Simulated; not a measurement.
# Li6Gd2, PBE: a self-consistent calculation at fixed positions

Program: an electronic-structure code (development build), plane waves with its own PAW datasets. The cell is a known structure type with other elements put in, at an estimated volume. It was generated, and needn't be a real material.

## Input

Lengths are in Å, energies in eV and positions fractional. Keys for the starting density, mixing and convergence are left out.

```yaml
crystal:
  lattice:
    - [3.87220162, 0.0, 0.0]
    - [0.0, 3.87220162, 0.0]
    - [0.0, 0.0, 7.74440324]
  atoms:
    - { symbol: Li, position: [0.0, 0.5, 0.25] }
    - { symbol: Li, position: [0.0, 0.5, 0.75] }
    - { symbol: Li, position: [0.5, 0.0, 0.25] }
    - { symbol: Li, position: [0.5, 0.0, 0.75] }
    - { symbol: Li, position: [0.5, 0.5, 0.0] }
    - { symbol: Li, position: [0.5, 0.5, 0.5] }
    - { symbol: Gd, position: [0.0, 0.0, 0.0] }
    - { symbol: Gd, position: [0.0, 0.0, 0.5] }
kpoints:
  mp_grid: { grid: [5, 5, 3], shift: [0.0, 0.0, 0.5] }
magnetization:
  spin_polarized: true
scf:
  occupations: { method: fermi_dirac }
hamiltonian:
  pseudopotentials: { kind: paw }
  xc: pbe
basis:
  ecutwfc: 420
```

## Result

- Free energy: -19886.8384 eV per cell, -2485.8548 eV per atom (its zero depends on the PAW datasets)
- Energy extrapolated to zero smearing: -19886.7472 eV per cell
- Valence electrons: 54
- k-points at the start of the run: 12
- Spin: collinear
- Total spin moment of the cell: about 18.4 μB

Electrons near each atom are the smooth valence density's integral over a sphere (radii in Å: Li 1.40, Gd 1.40). The spheres may overlap, only waves up to 11 Å⁻¹ are summed, and the values aren't ionic charges. The spin moments are the program's own, from other spheres that don't overlap.

| Atom | Electrons | Spin moment, μB |
|---|---|---|
| Li 1 | 3.09 | 0.21 |
| Li 2 | 3.09 | 0.21 |
| Li 3 | 3.09 | 0.21 |
| Li 4 | 3.09 | 0.21 |
| Li 5 | 3.10 | 0.22 |
| Li 6 | 3.10 | 0.22 |
| Gd 7 | 16.02 | 7.49 |
| Gd 8 | 16.02 | 7.49 |

Long-wave Fourier components of the smooth valence density, as its integral over the cell times exp(-iG·r), in electrons:

| h k l | d, Å | Re | Im |
|---|---|---|---|
| 0 0 2 | 3.872 | 20.7 | 0.00 |
| 0 1 0 | 3.872 | 20.7 | 0.00 |
| 1 0 0 | 3.872 | 20.7 | 0.00 |
| 0 1 2 | 2.738 | 15.6 | 0.00 |
| 0 1 -2 | 2.738 | 15.6 | 0.00 |
| 1 0 2 | 2.738 | 15.6 | 0.00 |
| 1 0 -2 | 2.738 | 15.6 | 0.00 |
| 1 1 0 | 2.738 | 15.6 | 0.00 |
| 1 -1 0 | 2.738 | 15.6 | 0.00 |
| 1 1 2 | 2.236 | 24.5 | 0.00 |
| 1 1 -2 | 2.236 | 24.5 | 0.00 |
| 1 -1 2 | 2.236 | 24.5 | 0.00 |
| 1 -1 -2 | 2.236 | 24.5 | 0.00 |
| 0 0 4 | 1.936 | 21.1 | 0.00 |

This state isn't known to be the ground state.
